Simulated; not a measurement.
# Ir4Nd2, PBE +U: a self-consistent calculation at fixed positions

Program: an electronic-structure code (development build), plane waves with its own PAW datasets. The cell is strained, with displaced atoms. It was generated, and needn't be a real material.

## Input

Lengths are in Å, energies in eV and positions fractional. Keys for the starting density, mixing and convergence are left out.

```yaml
crystal:
  lattice:
    - [0.025463, 3.730338, 3.665109]
    - [3.762079, -0.01516, 3.705732]
    - [3.775797, 3.784679, -0.028878]
  atoms:
    - { symbol: Ir, position: [0.610651, 0.637277, 0.620187], spin: 1.0 }
    - { symbol: Ir, position: [0.139852, 0.606998, 0.626188], spin: 1.0 }
    - { symbol: Ir, position: [0.641224, 0.611959, 0.103065], spin: 1.0 }
    - { symbol: Ir, position: [0.671051, 0.134942, 0.616736], spin: 1.0 }
    - { symbol: Nd, position: [0.020998, 0.983613, 0.990973], spin: 3.0 }
    - { symbol: Nd, position: [0.225446, 0.2539, 0.255351], spin: 3.0 }
kpoints:
  mp_grid: { grid: [4, 4, 4], shift: [0.5, 0.0, 0.0] }
magnetization:
  spin_polarized: true
scf:
  occupations: { method: gaussian, width: 0.1322 }
hamiltonian:
  pseudopotentials: { kind: paw }
  xc: pbe
  hubbard:
    projectors: atomic
    sites:
      - { species: Ir, l: d, u_eff: 0.89 }
      - { species: Nd, l: f, u_eff: 7.19 }
basis:
  ecutwfc: 420
```

## Result

- Free energy: -62402.4372 eV per cell, -10400.4062 eV per atom (its zero depends on the PAW datasets)
- Energy extrapolated to zero smearing: -62402.4298 eV per cell
- Valence electrons: 96
- k-points at the start of the run: 32
- Spin: collinear
- Total spin moment of the cell: about 6.1 μB

Electrons near each atom are the smooth valence density's integral over a sphere (radii in Å: Ir 1.40, Nd 1.40). The spheres may overlap, only waves up to 11 Å⁻¹ are summed, and the values aren't ionic charges. The spin moments are the program's own, from other spheres that don't overlap.

| Atom | Electrons | Spin moment, μB |
|---|---|---|
| Ir 1 | 16.32 | -0.06 |
| Ir 2 | 16.32 | -0.06 |
| Ir 3 | 16.27 | -0.05 |
| Ir 4 | 16.31 | -0.05 |
| Nd 5 | 11.69 | 3.02 |
| Nd 6 | 11.73 | 2.98 |

Long-wave Fourier components of the smooth valence density, as the integral over the cell of the density times exp(-iG·r), in electrons:

| h k l | d, Å | Re | Im |
|---|---|---|---|
| 0 0 1 | 4.356 | -8.91 | 10.3 |
| 0 1 0 | 4.335 | -10.9 | 8.27 |
| 1 1 1 | 4.311 | -11.4 | -6.44 |
| 1 0 0 | 4.272 | -5.38 | 9.37 |
| 1 0 1 | 3.764 | -0.58 | -1.27 |
| 0 1 1 | 3.756 | -1.89 | 1.61 |
| 1 1 0 | 3.699 | 3.85 | -2.04 |
| 1 1 2 | 2.673 | 10.9 | -4.22 |
| 0 1 -1 | 2.663 | 10.8 | 1.94 |
| 1 -1 0 | 2.645 | 10.6 | 3.35 |
| 1 2 1 | 2.640 | 10.9 | 7.30 |
| 1 0 -1 | 2.631 | 10.2 | 0.43 |
| 2 1 1 | 2.614 | 8.94 | -4.32 |
| 1 0 2 | 2.284 | 12.5 | 15.3 |

This state isn't known to be the ground state. An open f shell has many self-consistent states, and a run often ends in a higher one.
